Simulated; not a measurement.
# K4Ag2Sb2, a composed functional: a self-consistent calculation at fixed positions

Program: an electronic-structure code (development build), plane waves with its own PAW datasets. The cell matches entry 7209345 of the Crystallography Open Database, at 1.004 times its volume per atom.

## Input

Lengths are in Å, energies in eV and positions fractional. Keys for the starting density, mixing and convergence are left out.

```yaml
crystal:
  lattice:
    - [5.227501, 4.150956, 0.0]
    - [5.227501, -4.150956, 0.0]
    - [0.0, 0.0, -6.289024]
  atoms:
    - { symbol: K, position: [0.6822, 0.9744, 0.76] }
    - { symbol: K, position: [0.3178, 0.0256, 0.26] }
    - { symbol: K, position: [0.9744, 0.6822, 0.24] }
    - { symbol: K, position: [0.0256, 0.3178, 0.74] }
    - { symbol: Ag, position: [0.5023, 0.5023, 0.0] }
    - { symbol: Ag, position: [0.4977, 0.4977, 0.5] }
    - { symbol: Sb, position: [0.237, 0.763, 0.75] }
    - { symbol: Sb, position: [0.763, 0.237, 0.25] }
kpoints:
  mp_grid: { grid: [2, 2, 2], shift: [0, 0, 0] }
magnetization:
  spin_polarized: false
scf:
  occupations: { method: fermi_dirac }
hamiltonian:
  pseudopotentials: { kind: paw }
  xc: { exchange: pbe, correlation: pbe, exx: { coeff: 0.237 } }
basis:
  ecutwfc: 420
```

## Result

The hybrid ran on the mesh above. Its free energy and density were then corrected to a 3×3×3 mesh, by adding the change that a PBE run showed between the two meshes.

- Free energy: -34320.6666 eV per cell, -4290.0833 eV per atom (its zero depends on the PAW datasets)
- Valence electrons: 104
- k-points at the start of the run: 6
- Spin: not polarised

Electrons near each atom are the smooth valence density's integral over a sphere (radii in Å: K 1.40, Ag 1.40, Sb 1.40). The spheres may overlap, only waves up to 11 Å⁻¹ are summed, and the values aren't ionic charges.

| Atom | Electrons |
|---|---|
| K 1 | 7.83 |
| K 2 | 7.83 |
| K 3 | 7.83 |
| K 4 | 7.83 |
| Ag 5 | 18.07 |
| Ag 6 | 18.07 |
| Sb 7 | 13.18 |
| Sb 8 | 13.18 |

Long-wave Fourier components of the smooth valence density, as the integral over the cell of the density times exp(-iG·r), in electrons:

| h k l | d, Å | Re | Im |
|---|---|---|---|
| 0 1 0 | 6.502 | -23.6 | 0.00 |
| 1 0 0 | 6.502 | -23.6 | 0.00 |
| 1 1 0 | 5.228 | 42.3 | 0.00 |
| 0 1 1 | 4.520 | -13.5 | 1.34 |
| 0 1 -1 | 4.520 | 13.5 | 1.34 |
| 1 0 1 | 4.520 | 13.5 | 1.34 |
| 1 0 -1 | 4.520 | -13.5 | 1.34 |
| 1 -1 0 | 4.151 | 1.40 | 0.00 |
| 1 1 1 | 4.020 | 0.00 | 0.44 |
| 1 1 -1 | 4.020 | 0.00 | 0.44 |
| 1 -1 1 | 3.464 | -18.5 | 0.00 |
| 1 -1 -1 | 3.464 | 18.5 | 0.00 |
| 0 2 0 | 3.251 | 11.2 | 0.00 |
| 2 0 0 | 3.251 | 11.2 | 0.00 |

This state isn't known to be the ground state.
